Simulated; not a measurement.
# BiN2Th2, PBE: a self-consistent calculation at fixed positions

Program: an electronic-structure code (development build), plane waves with its own PAW datasets. The cell is strained, with displaced atoms. It was generated, and needn't be a real material.

## Input

Lengths are in Å, energies in eV and positions fractional. Keys for the starting density, mixing and convergence are left out.

```yaml
crystal:
  lattice:
    - [-0.043891, 4.021166, 0.044635]
    - [4.104298, -0.043891, -0.011649]
    - [2.049671, 1.914045, -6.843854]
  atoms:
    - { symbol: Bi, position: [0.993987, 0.857936, 0.066629] }
    - { symbol: "N", position: [0.220066, 0.803245, 0.505695] }
    - { symbol: "N", position: [0.762731, 0.214969, 0.493319] }
    - { symbol: Th, position: [0.390582, 0.339813, 0.315524] }
    - { symbol: Th, position: [0.652002, 0.670315, 0.66836] }
kpoints:
  mp_grid: { grid: [5, 5, 3], shift: [0.5, 0.5, 0.5] }
magnetization:
  spin_polarized: false
scf:
  occupations: { method: fermi_dirac }
  lower_state_search: "off"
hamiltonian:
  pseudopotentials: { kind: paw }
  xc: pbe
basis:
  ecutwfc: 420
```

## Result

- Free energy: -39637.4551 eV per cell, -7927.4910 eV per atom (its zero depends on the PAW datasets)
- Energy extrapolated to zero smearing: -39637.4136 eV per cell
- Valence electrons: 49
- k-points at the start of the run: 38
- Spin: not polarised

Electrons near each atom are the smooth valence density's integral over a sphere (radii in Å: Bi 1.40, N 1.02, Th 1.40). The spheres may overlap, only waves up to 11 Å⁻¹ are summed, and the values aren't ionic charges.

| Atom | Electrons |
|---|---|
| Bi 1 | 12.98 |
| N 2 | 4.98 |
| N 3 | 5.00 |
| Th 4 | 8.81 |
| Th 5 | 8.74 |

Long-wave Fourier components of the smooth valence density, as the integral over the cell of the density times exp(-iG·r), in electrons:

| h k l | d, Å | Re | Im |
|---|---|---|---|
| 0 0 1 | 6.859 | -5.98 | -5.81 |
| 0 1 1 | 3.937 | -0.09 | 4.72 |
| 0 1 0 | 3.926 | 2.62 | 7.96 |
| 1 0 0 | 3.881 | 3.21 | 1.48 |
| 1 0 1 | 3.835 | 4.48 | -3.37 |
| 0 0 2 | 3.429 | 7.96 | -7.28 |
| 0 1 2 | 3.062 | 18.7 | 0.89 |
| 1 0 -1 | 3.052 | 13.6 | 2.03 |
| 0 1 -1 | 3.046 | 8.34 | 7.15 |
| 1 0 2 | 2.987 | 13.5 | -5.85 |
| 1 -1 0 | 2.903 | 5.73 | -7.18 |
| 1 1 1 | 2.841 | 6.58 | 2.84 |
| 1 -1 -1 | 2.692 | 10.6 | -2.06 |
| 1 -1 1 | 2.655 | 4.09 | -5.60 |

This state isn't known to be the ground state.
